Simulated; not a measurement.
# Ce3GaBr3, a composed functional: a self-consistent calculation at fixed positions

Program: an electronic-structure code (development build), plane waves with its own PAW datasets. The cell is disordered. It was generated, and needn't be a real material.

## Input

Lengths are in Å, energies in eV and positions fractional. Keys for the starting density, mixing and convergence are left out.

```yaml
crystal:
  lattice:
    - [6.401503, -1.424812, -0.221695]
    - [-0.6126, 5.821907, 0.314225]
    - [1.325696, 0.533456, 6.088492]
  atoms:
    - { symbol: Ce, position: [0.028685, 0.940507, 0.613407] }
    - { symbol: Ce, position: [0.570349, 0.378496, 0.626541] }
    - { symbol: Ce, position: [0.378408, 0.770144, 0.970283] }
    - { symbol: Ga, position: [0.816418, 0.215184, 0.153407] }
    - { symbol: Br, position: [0.420504, 0.267421, 0.177955] }
    - { symbol: Br, position: [0.068441, 0.475979, 0.419176] }
    - { symbol: Br, position: [0.486929, 0.864036, 0.44001] }
kpoints:
  mp_grid: { grid: [3, 4, 3], shift: [0.0, 0.0, 0.5] }
magnetization:
  spin_polarized: false
scf:
  occupations: { method: gaussian, width: 0.0499 }
  lower_state_search: "off"
hamiltonian:
  pseudopotentials: { kind: paw }
  xc: { exchange: pbe, correlation: lda }
basis:
  ecutwfc: 420
```

## Result

- Free energy: -32212.8410 eV per cell, -4601.8344 eV per atom (its zero depends on the PAW datasets)
- Energy extrapolated to zero smearing: -32212.8181 eV per cell
- Valence electrons: 70
- k-points at the start of the run: 19
- Spin: not polarised

Electrons near each atom are the smooth valence density's integral over a sphere (radii in Å: Ce 1.40, Ga 1.40, Br 1.40). The spheres may overlap, only waves up to 11 Å⁻¹ are summed, and the values aren't ionic charges.

| Atom | Electrons |
|---|---|
| Ce 1 | 9.36 |
| Ce 2 | 9.39 |
| Ce 3 | 9.36 |
| Ga 4 | 11.81 |
| Br 5 | 6.21 |
| Br 6 | 6.21 |
| Br 7 | 6.24 |

Long-wave Fourier components of the smooth valence density, as its integral over the cell times exp(-iG·r), in electrons:

| h k l | d, Å | Re | Im |
|---|---|---|---|
| 1 0 0 | 6.088 | -6.60 | 1.16 |
| 0 0 1 | 6.082 | -5.28 | -5.02 |
| 0 1 0 | 5.469 | 3.06 | -7.47 |
| 1 -1 0 | 5.014 | -10.4 | 1.94 |
| 1 0 1 | 4.822 | -0.62 | -1.06 |
| 0 1 1 | 4.476 | -9.67 | -1.28 |
| 1 0 -1 | 3.921 | -8.60 | 2.35 |
| 1 -1 1 | 3.882 | 1.33 | 20.1 |
| 1 -1 -1 | 3.856 | -18.7 | -3.47 |
| 0 1 -1 | 3.752 | 12.1 | -2.59 |
| 1 1 0 | 3.512 | 17.0 | -2.36 |
| 1 1 1 | 3.400 | 5.01 | -0.71 |
| 2 -1 0 | 3.161 | -1.35 | -0.43 |
| 2 0 0 | 3.044 | 7.73 | 6.95 |

This state isn't known to be the ground state.
